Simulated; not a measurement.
# Au3Y3In3, r2SCAN: a self-consistent calculation at fixed positions

Program: an electronic-structure code (development build), plane waves with its own PAW datasets. The cell is strained, with displaced atoms. It was generated, and needn't be a real material.

## Input

Lengths are in Å, energies in eV and positions fractional. Keys for the starting density, mixing and convergence are left out.

```yaml
crystal:
  lattice:
    - [3.720277, 6.469944, 0.259972]
    - [-4.080335, 6.677823, 0.1237]
    - [0.069226, 0.112528, 4.014438]
  atoms:
    - { symbol: Au, position: [0.317028, 0.339037, 0.014147] }
    - { symbol: Au, position: [0.678358, 0.600265, 0.049487] }
    - { symbol: "Y", position: [0.560645, 0.38564, 0.589131] }
    - { symbol: "Y", position: [0.39988, 0.989397, 0.499545] }
    - { symbol: "Y", position: [0.978591, 0.585943, 0.447701] }
    - { symbol: Au, position: [0.979921, 0.003557, 0.523564] }
    - { symbol: In, position: [0.254886, 0.746069, 0.020052] }
    - { symbol: In, position: [0.711452, 0.061445, 0.998276] }
    - { symbol: In, position: [0.943843, 0.242454, 0.940614] }
kpoints:
  mp_grid: { grid: [3, 3, 5], shift: [0.5, 0.0, 0.5] }
magnetization:
  spin_polarized: false
scf:
  occupations: { method: fermi_dirac, width: 0.0231 }
  lower_state_search: "off"
hamiltonian:
  pseudopotentials: { kind: paw }
  xc: r2scan
basis:
  ecutwfc: 500
```

## Result

- Free energy: -67909.5742 eV per cell, -7545.5082 eV per atom (its zero depends on the PAW datasets)
- Energy extrapolated to zero smearing: -67909.5702 eV per cell
- Valence electrons: 129
- k-points at the start of the run: 23
- Spin: not polarised

Electrons near each atom are the smooth valence density's integral over a sphere (radii in Å: Au 1.40, Y 1.40, In 1.40). The spheres may overlap, only waves up to 11 Å⁻¹ are summed, and the values aren't ionic charges.

| Atom | Electrons |
|---|---|
| Au 1 | 18.07 |
| Au 2 | 18.04 |
| Y 3 | 9.06 |
| Y 4 | 8.74 |
| Y 5 | 8.79 |
| Au 6 | 18.16 |
| In 7 | 11.56 |
| In 8 | 11.79 |
| In 9 | 11.81 |

Long-wave Fourier components of the smooth valence density, as its integral over the cell times exp(-iG·r), in electrons:

| h k l | d, Å | Re | Im |
|---|---|---|---|
| 0 1 0 | 6.866 | -0.61 | -9.89 |
| 1 1 0 | 6.559 | 15.2 | 0.64 |
| 1 0 0 | 6.539 | 3.31 | 4.82 |
| 0 0 1 | 4.007 | 21.9 | 0.22 |
| 1 2 0 | 3.906 | 30.5 | 8.55 |
| 1 -1 0 | 3.894 | 15.3 | 0.29 |
| 2 1 0 | 3.725 | 26.0 | 1.01 |
| 1 0 1 | 3.513 | -15.6 | 3.28 |
| 1 1 1 | 3.512 | -5.52 | 6.66 |
| 0 1 -1 | 3.464 | -28.1 | -11.3 |
| 0 1 1 | 3.458 | -10.5 | -0.74 |
| 0 2 0 | 3.433 | 10.0 | -6.87 |
| 1 1 -1 | 3.334 | -3.97 | -9.82 |
| 1 0 -1 | 3.329 | -13.4 | -1.06 |

This state isn't known to be the ground state.
